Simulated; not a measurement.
# Ge3SiF8, PBE: a self-consistent calculation at fixed positions

Program: an electronic-structure code (development build), plane waves with its own PAW datasets. The cell is a crystal's, with a point defect. It was generated, and needn't be a real material.

## Input

Lengths are in Å, energies in eV and positions fractional. Keys for the starting density, mixing and convergence are left out.

```yaml
crystal:
  lattice:
    - [4.738272, 0.009373, -0.013711]
    - [0.010326, 5.225628, -0.003835]
    - [-0.02434, -0.006179, 8.367158]
  atoms:
    - { symbol: Ge, position: [0.228478, 0.010893, 0.137488] }
    - { symbol: Ge, position: [0.265707, 0.991621, 0.643485] }
    - { symbol: Ge, position: [0.734319, 0.501383, 0.868096] }
    - { symbol: Si, position: [0.759075, 0.505368, 0.371963] }
    - { symbol: F, position: [0.977537, 0.102355, 0.978465] }
    - { symbol: F, position: [0.524287, 0.911996, 0.480437] }
    - { symbol: F, position: [0.470939, 0.41175, 0.022628] }
    - { symbol: F, position: [0.036305, 0.577508, 0.511235] }
    - { symbol: F, position: [0.088962, 0.252829, 0.282519] }
    - { symbol: F, position: [0.429741, 0.772568, 0.776731] }
    - { symbol: F, position: [0.584131, 0.250756, 0.729278] }
    - { symbol: F, position: [0.936861, 0.738204, 0.214905] }
kpoints:
  mp_grid: { grid: [4, 4, 2], shift: [0.0, 0.5, 0.5] }
magnetization:
  spin_polarized: false
scf:
  occupations: { method: fermi_dirac }
  lower_state_search: "off"
hamiltonian:
  pseudopotentials: { kind: paw }
  xc: pbe
basis:
  ecutwfc: 420
```

## Result

- Free energy: -19989.9929 eV per cell, -1665.8327 eV per atom (its zero depends on the PAW datasets)
- Energy extrapolated to zero smearing: -19989.9929 eV per cell
- Valence electrons: 102
- k-points at the start of the run: 16
- Spin: not polarised

Electrons near each atom are the smooth valence density's integral over a sphere (radii in Å: Ge 1.40, Si 1.40, F 0.96). The spheres may overlap, only waves up to 11 Å⁻¹ are summed, and the values aren't ionic charges.

| Atom | Electrons |
|---|---|
| Ge 1 | 13.12 |
| Ge 2 | 13.24 |
| Ge 3 | 12.99 |
| Si 4 | 3.25 |
| F 5 | 6.71 |
| F 6 | 6.69 |
| F 7 | 6.70 |
| F 8 | 6.71 |
| F 9 | 6.71 |
| F 10 | 6.77 |
| F 11 | 6.72 |
| F 12 | 6.69 |

Long-wave Fourier components of the smooth valence density, as its integral over the cell times exp(-iG·r), in electrons:

| h k l | d, Å | Re | Im |
|---|---|---|---|
| 0 0 1 | 8.367 | 7.25 | 7.28 |
| 0 1 0 | 5.226 | 9.25 | -0.98 |
| 1 0 0 | 4.738 | -0.65 | -10.5 |
| 0 1 -1 | 4.435 | -5.22 | -4.68 |
| 0 1 1 | 4.429 | -6.70 | -14.3 |
| 0 0 2 | 4.184 | -4.25 | -8.05 |
| 1 0 -1 | 4.133 | 8.85 | 27.5 |
| 1 0 1 | 4.113 | -7.06 | -14.6 |
| 1 1 0 | 3.517 | -0.47 | -29.6 |
| 1 -1 0 | 3.503 | -0.17 | -28.1 |
| 0 1 -2 | 3.268 | -4.51 | 25.3 |
| 0 1 2 | 3.264 | -2.91 | -26.1 |
| 1 1 -1 | 3.248 | 11.8 | -16.3 |
| 1 1 1 | 3.236 | 27.5 | 4.10 |

This state isn't known to be the ground state.
